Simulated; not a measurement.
# Ge6Lu6Ir4, PBE: a self-consistent calculation at fixed positions

Program: an electronic-structure code (development build), plane waves with its own PAW datasets. The cell is strained, with displaced atoms. It was generated, and needn't be a real material.

## Input

Lengths are in Å, energies in eV and positions fractional. Keys for the starting density, mixing and convergence are left out.

```yaml
crystal:
  lattice:
    - [4.405528, 0.001464, 0.00341]
    - [2.201015, -5.257278, 0.003802]
    - [-0.011183, 0.005757, -14.432418]
  atoms:
    - { symbol: Ge, position: [0.842953, 0.375815, 0.734201] }
    - { symbol: Ge, position: [0.160446, 0.685316, 0.26251] }
    - { symbol: Lu, position: [0.402966, 0.208849, 0.902877] }
    - { symbol: Lu, position: [0.564195, 0.8682, 0.395996] }
    - { symbol: Lu, position: [0.650973, 0.827644, 0.113494] }
    - { symbol: Lu, position: [0.383213, 0.165365, 0.623528] }
    - { symbol: Ir, position: [0.703184, 0.523001, 0.904391] }
    - { symbol: Ir, position: [0.419816, 0.390987, 0.38253] }
    - { symbol: Ir, position: [0.276716, 0.373727, 0.087797] }
    - { symbol: Ir, position: [0.683443, 0.592273, 0.611398] }
    - { symbol: Ge, position: [0.106944, 0.713373, 0.951577] }
    - { symbol: Ge, position: [0.896173, 0.16649, 0.445533] }
    - { symbol: Ge, position: [0.915189, 0.221821, 0.040017] }
    - { symbol: Ge, position: [0.087742, 0.750517, 0.566732] }
    - { symbol: Lu, position: [0.111745, 0.72816, 0.76013] }
    - { symbol: Lu, position: [0.853714, 0.311897, 0.246788] }
kpoints:
  mp_grid: { grid: [5, 4, 2], shift: [0.5, 0.5, 0.0] }
magnetization:
  spin_polarized: false
scf:
  occupations: { method: fermi_dirac }
  lower_state_search: "off"
hamiltonian:
  pseudopotentials: { kind: paw }
  xc: pbe
basis:
  ecutwfc: 420
```

## Result

- Free energy: -161913.4695 eV per cell, -10119.5918 eV per atom (its zero depends on the PAW datasets)
- Energy extrapolated to zero smearing: -161913.3422 eV per cell
- Valence electrons: 302
- k-points at the start of the run: 20
- Spin: not polarised

Electrons near each atom are the smooth valence density's integral over a sphere (radii in Å: Ge 1.40, Lu 1.40, Ir 1.40). The spheres may overlap, only waves up to 11 Å⁻¹ are summed, and the values aren't ionic charges.

| Atom | Electrons |
|---|---|
| Ge 1 | 13.64 |
| Ge 2 | 13.13 |
| Lu 3 | 23.03 |
| Lu 4 | 22.87 |
| Lu 5 | 22.78 |
| Lu 6 | 22.82 |
| Ir 7 | 16.19 |
| Ir 8 | 16.25 |
| Ir 9 | 16.17 |
| Ir 10 | 16.34 |
| Ge 11 | 13.22 |
| Ge 12 | 13.32 |
| Ge 13 | 13.45 |
| Ge 14 | 13.16 |
| Lu 15 | 22.88 |
| Lu 16 | 22.91 |

Long-wave Fourier components of the smooth valence density, as its integral over the cell times exp(-iG·r), in electrons:

| h k l | d, Å | Re | Im |
|---|---|---|---|
| 0 0 1 | 14.432 | 5.05 | 2.09 |
| 0 0 2 | 7.216 | 3.49 | 0.05 |
| 0 1 0 | 5.258 | -24.9 | -8.36 |
| 0 1 -1 | 4.942 | -8.49 | 0.78 |
| 0 1 1 | 4.939 | -22.1 | -18.1 |
| 0 0 3 | 4.811 | 23.8 | 2.00 |
| 0 1 -2 | 4.251 | 16.4 | -5.28 |
| 0 1 2 | 4.248 | 28.3 | -10.9 |
| 1 0 0 | 4.064 | -6.57 | 6.78 |
| 1 1 0 | 4.062 | -17.2 | 9.76 |
| 1 0 -1 | 3.913 | -13.3 | -8.16 |
| 1 1 -1 | 3.912 | 4.76 | 10.5 |
| 1 0 1 | 3.911 | 34.9 | 4.88 |
| 1 1 1 | 3.909 | -23.3 | 5.28 |

This state isn't known to be the ground state.
